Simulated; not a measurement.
# Se4GaP, PBE: a self-consistent calculation at fixed positions

Program: an electronic-structure code (development build), plane waves with its own PAW datasets. The cell is a known structure type with other elements put in, at an estimated volume. It was generated, and needn't be a real material.

## Input

Lengths are in Å, energies in eV and positions fractional. Keys for the starting density, mixing and convergence are left out.

```yaml
crystal:
  lattice:
    - [0.0, 5.72368, 0.0]
    - [6.105259, 0.0, 0.0]
    - [3.052629, 2.86184, -4.927816]
  atoms:
    - { symbol: Se, position: [0.405, 0.315, 0.77] }
    - { symbol: Se, position: [0.825, 0.915, 0.77] }
    - { symbol: Se, position: [0.595, 0.085, 0.23] }
    - { symbol: Se, position: [0.175, 0.685, 0.23] }
    - { symbol: Ga, position: [0.5, 0.0, 0.0] }
    - { symbol: P, position: [0.0, 0.0, 0.0] }
kpoints:
  mp_grid: { grid: [4, 4, 4], shift: [0.0, 0.0, 0.0] }
magnetization:
  spin_polarized: false
scf:
  occupations: { method: cold, width: 0.2764 }
  lower_state_search: "off"
hamiltonian:
  pseudopotentials: { kind: paw }
  xc: pbe
basis:
  ecutwfc: 420
```

## Result

- Free energy: -26411.6896 eV per cell, -4401.9483 eV per atom (its zero depends on the PAW datasets)
- Energy extrapolated to zero smearing: -26411.6896 eV per cell
- Valence electrons: 82
- k-points at the start of the run: 18
- Spin: not polarised

Electrons near each atom are the smooth valence density's integral over a sphere (radii in Å: Se 1.40, Ga 1.40, P 1.39). The spheres may overlap, only waves up to 11 Å⁻¹ are summed, and the values aren't ionic charges.

| Atom | Electrons |
|---|---|
| Se 1 | 15.29 |
| Se 2 | 15.29 |
| Se 3 | 15.29 |
| Se 4 | 15.29 |
| Ga 5 | 14.01 |
| P 6 | 4.57 |

Long-wave Fourier components of the smooth valence density, as its integral over the cell times exp(-iG·r), in electrons:

| h k l | d, Å | Re | Im |
|---|---|---|---|
| 0 1 0 | 5.190 | 27.4 | 0.00 |
| 0 1 1 | 5.190 | 27.4 | 0.00 |
| 1 0 0 | 4.949 | -17.9 | 0.00 |
| 1 0 1 | 4.949 | -17.9 | 0.00 |
| 0 0 1 | 4.928 | 21.2 | 0.00 |
| 1 1 1 | 4.176 | -11.8 | 0.00 |
| 1 -1 0 | 4.176 | -11.8 | 0.00 |
| 1 -1 -1 | 3.186 | -7.96 | -41.3 |
| 1 1 2 | 3.186 | -7.96 | -41.3 |
| 1 1 0 | 3.186 | -7.96 | 41.3 |
| 1 -1 1 | 3.186 | -7.96 | 41.3 |
| 0 2 1 | 3.053 | -24.3 | 0.00 |
| 0 1 2 | 2.893 | 2.92 | 0.00 |
| 0 1 -1 | 2.893 | 2.92 | 0.00 |

This state isn't known to be the ground state.
